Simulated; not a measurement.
# Si4Bi4Zn2, a composed functional: a self-consistent calculation at fixed positions

Program: an electronic-structure code (development build), plane waves with its own PAW datasets. The cell is a known structure type with other elements put in, at an estimated volume. It was generated, and needn't be a real material.

## Input

Lengths are in Å, energies in eV and positions fractional. Keys for the starting density, mixing and convergence are left out.

```yaml
crystal:
  lattice:
    - [0.0, 0.0, 6.275304]
    - [6.340367, -3.22219, 3.137652]
    - [6.340367, 3.22219, -3.137652]
  atoms:
    - { symbol: Si, position: [0.29327, 0.07086, 0.6574] }
    - { symbol: Si, position: [0.70673, 0.92914, 0.3426] }
    - { symbol: Si, position: [0.20673, 0.6574, 0.07086] }
    - { symbol: Si, position: [0.79327, 0.3426, 0.92914] }
    - { symbol: Bi, position: [0.28871, 0.82502, 0.40244] }
    - { symbol: Bi, position: [0.71129, 0.17498, 0.59756] }
    - { symbol: Bi, position: [0.21129, 0.40244, 0.82502] }
    - { symbol: Bi, position: [0.78871, 0.59756, 0.17498] }
    - { symbol: Zn, position: [0.25, 0.5, 0.5] }
    - { symbol: Zn, position: [0.75, 0.5, 0.5] }
kpoints:
  mp_grid: { grid: [4, 3, 3], shift: [0.5, 0.5, 0.5] }
magnetization:
  spin_polarized: false
scf:
  occupations: { method: fermi_dirac, width: 0.0123 }
  lower_state_search: "off"
hamiltonian:
  pseudopotentials: { kind: paw }
  xc: { exchange: { rpw86: 0.39, slater: 0.61 }, correlation: pbe }
basis:
  ecutwfc: 420
```

## Result

- Free energy: -57706.6549 eV per cell, -5770.6655 eV per atom (its zero depends on the PAW datasets)
- Energy extrapolated to zero smearing: -57706.6537 eV per cell
- Valence electrons: 100
- k-points at the start of the run: 12
- Spin: not polarised

Electrons near each atom are the smooth valence density's integral over a sphere (radii in Å: Si 1.40, Bi 1.40, Zn 1.40). The spheres may overlap, only waves up to 11 Å⁻¹ are summed, and the values aren't ionic charges.

| Atom | Electrons |
|---|---|
| Si 1 | 2.74 |
| Si 2 | 2.74 |
| Si 3 | 2.74 |
| Si 4 | 2.74 |
| Bi 5 | 12.93 |
| Bi 6 | 12.93 |
| Bi 7 | 12.93 |
| Bi 8 | 12.93 |
| Zn 9 | 11.73 |
| Zn 10 | 11.73 |

Long-wave Fourier components of the smooth valence density, as its integral over the cell times exp(-iG·r), in electrons:

| h k l | d, Å | Re | Im |
|---|---|---|---|
| 0 1 1 | 6.340 | 27.3 | 0.00 |
| 0 0 1 | 5.745 | -28.3 | 0.00 |
| 0 1 0 | 5.745 | -28.3 | 0.00 |
| 1 0 -2 | 3.667 | -30.4 | 0.00 |
| 1 1 1 | 3.667 | -30.4 | 0.00 |
| 1 2 0 | 3.667 | 30.4 | 0.00 |
| 1 -1 -1 | 3.667 | 30.4 | 0.00 |
| 0 1 2 | 3.534 | -14.7 | 0.00 |
| 0 2 1 | 3.534 | -14.7 | 0.00 |
| 0 1 -1 | 3.222 | -16.4 | 0.00 |
| 0 2 2 | 3.170 | -18.9 | 0.00 |
| 2 1 -1 | 3.138 | 20.1 | 0.00 |
| 0 0 2 | 2.873 | 13.0 | 0.00 |
| 0 2 0 | 2.873 | 13.0 | 0.00 |

This state isn't known to be the ground state.
